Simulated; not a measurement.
# C6N8, PBE: a self-consistent calculation at fixed positions

Program: an electronic-structure code (development build), plane waves with its own PAW datasets. The cell is a known structure type with other elements put in, then strained and with its atoms displaced. It was generated, and needn't be a real material.

## Input

Lengths are in Å, energies in eV and positions fractional. Keys for the starting density, mixing and convergence are left out.

```yaml
crystal:
  lattice:
    - [0.024097, 3.612045, 3.620802]
    - [3.653427, -0.004199, 3.649098]
    - [3.629508, 3.616422, 0.01972]
  atoms:
    - { symbol: C, position: [0.623064, 0.597451, 0.634326] }
    - { symbol: C, position: [0.099341, 0.638162, 0.627976] }
    - { symbol: C, position: [0.609764, 0.628948, 0.126761] }
    - { symbol: C, position: [0.61604, 0.152236, 0.6306] }
    - { symbol: C, position: [0.989685, 0.010944, 0.993748] }
    - { symbol: C, position: [0.252998, 0.248911, 0.261734] }
    - { symbol: "N", position: [0.373039, 0.392294, 0.370671] }
    - { symbol: "N", position: [0.427585, 0.889654, 0.84802] }
    - { symbol: "N", position: [0.386384, 0.388615, 0.837347] }
    - { symbol: "N", position: [0.836353, 0.410345, 0.870129] }
    - { symbol: "N", position: [0.841087, 0.399608, 0.337223] }
    - { symbol: "N", position: [0.862179, 0.837531, 0.900018] }
    - { symbol: "N", position: [0.352557, 0.865071, 0.426046] }
    - { symbol: "N", position: [0.844261, 0.884239, 0.40879] }
kpoints:
  mp_grid: { grid: [4, 4, 4], shift: [0.5, 0.0, 0.0] }
magnetization:
  spin_polarized: false
scf:
  occupations: { method: cold, width: 0.2718 }
  lower_state_search: "off"
hamiltonian:
  pseudopotentials: { kind: paw }
  xc: pbe
basis:
  ecutwfc: 420
```

## Result

- Free energy: -4548.2418 eV per cell, -324.8744 eV per atom (its zero depends on the PAW datasets)
- Energy extrapolated to zero smearing: -4548.2418 eV per cell
- Valence electrons: 64
- k-points at the start of the run: 32
- Spin: not polarised

Electrons near each atom are the smooth valence density's integral over a sphere (radii in Å: C 1.06, N 1.02). The spheres may overlap, only waves up to 11 Å⁻¹ are summed, and the values aren't ionic charges.

| Atom | Electrons |
|---|---|
| C 1 | 3.92 |
| C 2 | 3.80 |
| C 3 | 4.05 |
| C 4 | 3.96 |
| C 5 | 3.64 |
| C 6 | 3.81 |
| N 7 | 5.00 |
| N 8 | 4.91 |
| N 9 | 5.03 |
| N 10 | 5.00 |
| N 11 | 4.97 |
| N 12 | 4.97 |
| N 13 | 4.92 |
| N 14 | 4.88 |

Long-wave Fourier components of the smooth valence density, as its integral over the cell times exp(-iG·r), in electrons:

| h k l | d, Å | Re | Im |
|---|---|---|---|
| 0 1 0 | 4.206 | -3.57 | 2.71 |
| 1 1 1 | 4.199 | -3.33 | -3.07 |
| 0 0 1 | 4.169 | -2.69 | 3.16 |
| 1 0 0 | 4.162 | -4.06 | 4.10 |
| 0 1 1 | 3.629 | -2.01 | 0.38 |
| 1 1 0 | 3.625 | -0.46 | 0.20 |
| 1 0 1 | 3.616 | 0.75 | 0.73 |
| 1 2 1 | 2.582 | 3.50 | -1.01 |
| 0 1 -1 | 2.563 | 3.20 | -0.51 |
| 1 1 2 | 2.562 | 2.78 | -0.33 |
| 1 -1 0 | 2.562 | 3.79 | -1.86 |
| 2 1 1 | 2.557 | 4.08 | 0.37 |
| 1 0 -1 | 2.548 | 3.58 | 3.48 |
| 0 2 1 | 2.196 | 2.24 | 1.54 |

This state isn't known to be the ground state.
